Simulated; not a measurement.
# Sm2Cu2Ga6, r2SCAN: a self-consistent calculation at fixed positions

Program: an electronic-structure code (development build), plane waves with its own PAW datasets. The cell is disordered. It was generated, and needn't be a real material.

## Input

Lengths are in Å, energies in eV and positions fractional. Keys for the starting density, mixing and convergence are left out.

```yaml
crystal:
  lattice:
    - [5.7404, 0.336794, -0.29687]
    - [-1.003947, 6.098622, 0.283931]
    - [-0.603291, 0.697077, 5.325401]
  atoms:
    - { symbol: Sm, position: [0.722948, 0.752719, 0.890743] }
    - { symbol: Sm, position: [0.034665, 0.228559, 0.97463] }
    - { symbol: Cu, position: [0.716983, 0.362902, 0.281374] }
    - { symbol: Cu, position: [0.259256, 0.367777, 0.474916] }
    - { symbol: Ga, position: [0.350641, 0.741503, 0.242508] }
    - { symbol: Ga, position: [0.812783, 0.710502, 0.417225] }
    - { symbol: Ga, position: [0.236696, 0.854605, 0.792518] }
    - { symbol: Ga, position: [0.504855, 0.096107, 0.030678] }
    - { symbol: Ga, position: [0.483893, 0.045708, 0.484123] }
    - { symbol: Ga, position: [0.948818, 0.062988, 0.504928] }
kpoints:
  mp_grid: { grid: [3, 3, 4], shift: [0.5, 0.0, 0.0] }
magnetization:
  spin_polarized: false
scf:
  occupations: { method: fermi_dirac }
  lower_state_search: standard
hamiltonian:
  pseudopotentials: { kind: paw }
  xc: r2scan
basis:
  ecutwfc: 500
```

## Result

- Free energy: -52509.4851 eV per cell, -5250.9485 eV per atom (its zero depends on the PAW datasets)
- Energy extrapolated to zero smearing: -52509.3223 eV per cell
- Valence electrons: 148
- k-points at the start of the run: 19
- Spin: not polarised

Electrons near each atom are the smooth valence density's integral over a sphere (radii in Å: Sm 1.40, Cu 1.40, Ga 1.40). The spheres may overlap, only waves up to 11 Å⁻¹ are summed, and the values aren't ionic charges.

| Atom | Electrons |
|---|---|
| Sm 1 | 13.91 |
| Sm 2 | 13.76 |
| Cu 3 | 18.71 |
| Cu 4 | 18.47 |
| Ga 5 | 12.24 |
| Ga 6 | 12.28 |
| Ga 7 | 12.44 |
| Ga 8 | 12.43 |
| Ga 9 | 12.44 |
| Ga 10 | 12.51 |

Long-wave Fourier components of the smooth valence density, as its integral over the cell times exp(-iG·r), in electrons:

| h k l | d, Å | Re | Im |
|---|---|---|---|
| 0 1 0 | 6.055 | 14.0 | -8.46 |
| 1 0 0 | 5.671 | -7.59 | 2.44 |
| 0 0 1 | 5.255 | -16.0 | -18.6 |
| 0 1 1 | 4.370 | -6.03 | 25.8 |
| 1 -1 0 | 4.313 | -0.39 | 0.52 |
| 1 0 -1 | 4.150 | -15.6 | -6.82 |
| 1 1 0 | 3.984 | -9.84 | -11.2 |
| 1 -1 -1 | 3.791 | -9.62 | -14.8 |
| 0 1 -1 | 3.661 | 19.7 | -10.7 |
| 1 0 1 | 3.615 | 9.74 | 16.9 |
| 1 1 1 | 3.206 | 1.58 | -27.7 |
| 1 1 -1 | 3.145 | 4.40 | -7.53 |
| 0 2 0 | 3.027 | -22.9 | 10.5 |
| 1 -1 1 | 3.011 | -19.1 | 10.7 |

This state isn't known to be the ground state.
